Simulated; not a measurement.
# NClH4, Hartree-Fock: a self-consistent calculation at fixed positions

Program: an electronic-structure code (development build), plane waves with its own PAW datasets. The cell is a known structure type with other elements put in, then strained and with its atoms displaced. It was generated, and needn't be a real material.

## Input

Lengths are in Å, energies in eV and positions fractional. Keys for the starting density, mixing and convergence are left out.

```yaml
crystal:
  lattice:
    - [3.954709, 0.048634, -0.040956]
    - [0.048634, 3.960685, -0.007479]
    - [-0.040956, -0.007479, 3.982272]
  atoms:
    - { symbol: "N", position: [0.002855, 0.007084, 0.001988] }
    - { symbol: Cl, position: [0.487892, 0.497957, 0.496368] }
    - { symbol: H, position: [0.142301, 0.156901, 0.151981] }
    - { symbol: H, position: [0.154352, 0.854764, 0.85506] }
    - { symbol: H, position: [0.848832, 0.852434, 0.153692] }
    - { symbol: H, position: [0.843406, 0.150943, 0.857244] }
kpoints:
  mp_grid: { grid: [3, 3, 3], shift: [0, 0, 0] }
magnetization:
  spin_polarized: false
scf:
  occupations: { method: cold, width: 0.021 }
hamiltonian:
  pseudopotentials: { kind: paw }
  xc: hf
basis:
  ecutwfc: 420
```

## Result

The hybrid ran on the mesh above. Its free energy and density were then corrected to a 5×5×5 mesh, by adding the change that a PBE run showed between the two meshes.

- Free energy: -1507.3625 eV per cell, -251.2271 eV per atom (its zero depends on the PAW datasets)
- Valence electrons: 16
- k-points at the start of the run: 14
- Spin: not polarised

Electrons near each atom are the smooth valence density's integral over a sphere (radii in Å: N 1.02, Cl 1.28, H 0.66). The spheres may overlap, only waves up to 11 Å⁻¹ are summed, and the values aren't ionic charges.

| Atom | Electrons |
|---|---|
| N 1 | 5.67 |
| Cl 2 | 6.27 |
| H 3 | 0.97 |
| H 4 | 0.92 |
| H 5 | 0.85 |
| H 6 | 0.96 |

Long-wave Fourier components of the smooth valence density, as its integral over the cell times exp(-iG·r), in electrons:

| h k l | d, Å | Re | Im |
|---|---|---|---|
| 0 0 1 | 3.982 | 0.67 | -0.20 |
| 0 1 0 | 3.960 | 0.66 | -0.29 |
| 1 0 0 | 3.953 | 0.67 | -0.42 |
| 1 0 -1 | 2.835 | 7.30 | 0.22 |
| 1 1 0 | 2.833 | 7.29 | 0.07 |
| 0 1 -1 | 2.812 | 7.25 | -0.16 |
| 0 1 1 | 2.803 | 7.19 | -0.11 |
| 1 0 1 | 2.777 | 7.11 | 0.18 |
| 1 -1 0 | 2.764 | 7.04 | 0.34 |
| 1 1 -1 | 2.327 | 0.98 | -1.08 |
| 1 1 1 | 2.290 | 1.03 | 0.34 |
| 1 -1 -1 | 2.283 | 0.93 | 0.87 |
| 1 -1 1 | 2.258 | 1.03 | -0.90 |
| 0 0 2 | 1.991 | 3.16 | 0.03 |

This state isn't known to be the ground state.
